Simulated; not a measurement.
# Br3ICs, a composed functional: a self-consistent calculation at fixed positions

Program: an electronic-structure code (development build), plane waves with its own PAW datasets. The cell is a known structure type with other elements put in, at an estimated volume. It was generated, and needn't be a real material.

## Input

Lengths are in Å, energies in eV and positions fractional. Keys for the starting density, mixing and convergence are left out.

```yaml
crystal:
  lattice:
    - [6.0139, 0.0, 0.0]
    - [0.0, 6.0139, 0.0]
    - [0.0, 0.0, 6.0139]
  atoms:
    - { symbol: Br, position: [0.0, 0.5, 0.5] }
    - { symbol: Br, position: [0.5, 0.0, 0.5] }
    - { symbol: Br, position: [0.5, 0.5, 0.0] }
    - { symbol: I, position: [0.5, 0.5, 0.5] }
    - { symbol: Cs, position: [0.0, 0.0, 0.0] }
kpoints:
  mp_grid: { grid: [3, 3, 3], shift: [0.5, 0.5, 0.5] }
magnetization:
  spin_polarized: false
scf:
  occupations: { method: methfessel_paxton, width: 0.2252 }
  lower_state_search: "off"
hamiltonian:
  pseudopotentials: { kind: paw }
  xc: { exchange: r2scan, correlation: pbesol }
basis:
  ecutwfc: 500
```

## Result

- Free energy: -21634.3279 eV per cell, -4326.8656 eV per atom (its zero depends on the PAW datasets)
- Energy extrapolated to zero smearing: -21634.3089 eV per cell
- Valence electrons: 47
- k-points at the start of the run: 4
- Spin: not polarised

Electrons near each atom are the smooth valence density's integral over a sphere (radii in Å: Br 1.40, I 1.40, Cs 1.40). The spheres may overlap, only waves up to 11 Å⁻¹ are summed, and the values aren't ionic charges.

| Atom | Electrons |
|---|---|
| Br 1 | 6.01 |
| Br 2 | 6.01 |
| Br 3 | 6.01 |
| I 4 | 14.86 |
| Cs 5 | 6.67 |

Long-wave Fourier components of the smooth valence density, as its integral over the cell times exp(-iG·r), in electrons:

| h k l | d, Å | Re | Im |
|---|---|---|---|
| 0 0 1 | 6.014 | -13.7 | 0.00 |
| 0 1 0 | 6.014 | -13.7 | 0.00 |
| 1 0 0 | 6.014 | -13.7 | 0.00 |
| 0 1 1 | 4.253 | 13.0 | 0.00 |
| 0 1 -1 | 4.253 | 13.0 | 0.00 |
| 1 0 1 | 4.253 | 13.0 | 0.00 |
| 1 0 -1 | 4.253 | 13.0 | 0.00 |
| 1 1 0 | 4.253 | 13.0 | 0.00 |
| 1 -1 0 | 4.253 | 13.0 | 0.00 |
| 1 1 1 | 3.472 | 3.53 | 0.00 |
| 1 1 -1 | 3.472 | 3.53 | 0.00 |
| 1 -1 1 | 3.472 | 3.53 | 0.00 |
| 1 -1 -1 | 3.472 | 3.53 | 0.00 |
| 0 0 2 | 3.007 | 21.6 | 0.00 |

This state isn't known to be the ground state.
